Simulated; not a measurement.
# Cs4P6, PBE: a self-consistent calculation at fixed positions

Program: an electronic-structure code (development build), plane waves with its own PAW datasets. The cell is strained, with displaced atoms. It was generated, and needn't be a real material.

## Input

Lengths are in Å, energies in eV and positions fractional. Keys for the starting density, mixing and convergence are left out.

```yaml
crystal:
  lattice:
    - [-4.911847, 0.071328, 4.689441]
    - [5.002247, -0.198358, 4.784955]
    - [-0.157619, 7.69893, 4.636259]
  atoms:
    - { symbol: Cs, position: [0.739625, 0.237345, 0.490071] }
    - { symbol: Cs, position: [0.270318, 0.754275, 0.495583] }
    - { symbol: P, position: [0.103725, 0.091324, 0.16065] }
    - { symbol: P, position: [0.247742, 0.24883, 0.864437] }
    - { symbol: P, position: [0.861214, 0.882636, 0.863249] }
    - { symbol: P, position: [0.721595, 0.737299, 0.163786] }
    - { symbol: P, position: [0.841688, 0.868554, 0.290438] }
    - { symbol: P, position: [0.148954, 0.141845, 0.707593] }
    - { symbol: Cs, position: [0.721927, 0.278332, 0.014714] }
    - { symbol: Cs, position: [0.263857, 0.691553, 0.999625] }
kpoints:
  mp_grid: { grid: [3, 3, 3], shift: [0.0, 0.5, 0.5] }
magnetization:
  spin_polarized: false
scf:
  occupations: { method: fermi_dirac }
  lower_state_search: "off"
hamiltonian:
  pseudopotentials: { kind: paw }
  xc: pbe
basis:
  ecutwfc: 420
```

## Result

- Free energy: -27221.2018 eV per cell, -2722.1202 eV per atom (its zero depends on the PAW datasets)
- Energy extrapolated to zero smearing: -27221.1922 eV per cell
- Valence electrons: 66
- k-points at the start of the run: 14
- Spin: not polarised

Electrons near each atom are the smooth valence density's integral over a sphere (radii in Å: Cs 1.40, P 1.39). The spheres may overlap, only waves up to 11 Å⁻¹ are summed, and the values aren't ionic charges.

| Atom | Electrons |
|---|---|
| Cs 1 | 6.69 |
| Cs 2 | 6.69 |
| P 3 | 4.80 |
| P 4 | 4.67 |
| P 5 | 4.48 |
| P 6 | 4.74 |
| P 7 | 5.10 |
| P 8 | 4.71 |
| Cs 9 | 6.71 |
| Cs 10 | 6.70 |

Long-wave Fourier components of the smooth valence density, as its integral over the cell times exp(-iG·r), in electrons:

| h k l | d, Å | Re | Im |
|---|---|---|---|
| 0 0 1 | 7.752 | 8.19 | -2.14 |
| 0 1 0 | 6.444 | 8.61 | 0.01 |
| 1 0 1 | 6.256 | 10.7 | 0.24 |
| 0 1 1 | 6.183 | 5.52 | -0.70 |
| 1 0 0 | 6.174 | 6.62 | 0.70 |
| 1 -1 0 | 4.951 | -1.27 | 2.17 |
| 1 1 1 | 4.735 | -2.94 | -0.21 |
| 1 -1 1 | 4.277 | 6.48 | 0.39 |
| 0 1 -1 | 4.253 | -7.45 | 0.17 |
| 1 0 2 | 4.147 | -6.56 | -0.58 |
| 1 1 0 | 4.088 | 12.2 | 0.63 |
| 1 -1 -1 | 4.076 | 5.65 | -0.15 |
| 1 0 -1 | 4.076 | -5.82 | -0.20 |
| 0 1 2 | 4.032 | -7.33 | -0.24 |

This state isn't known to be the ground state.
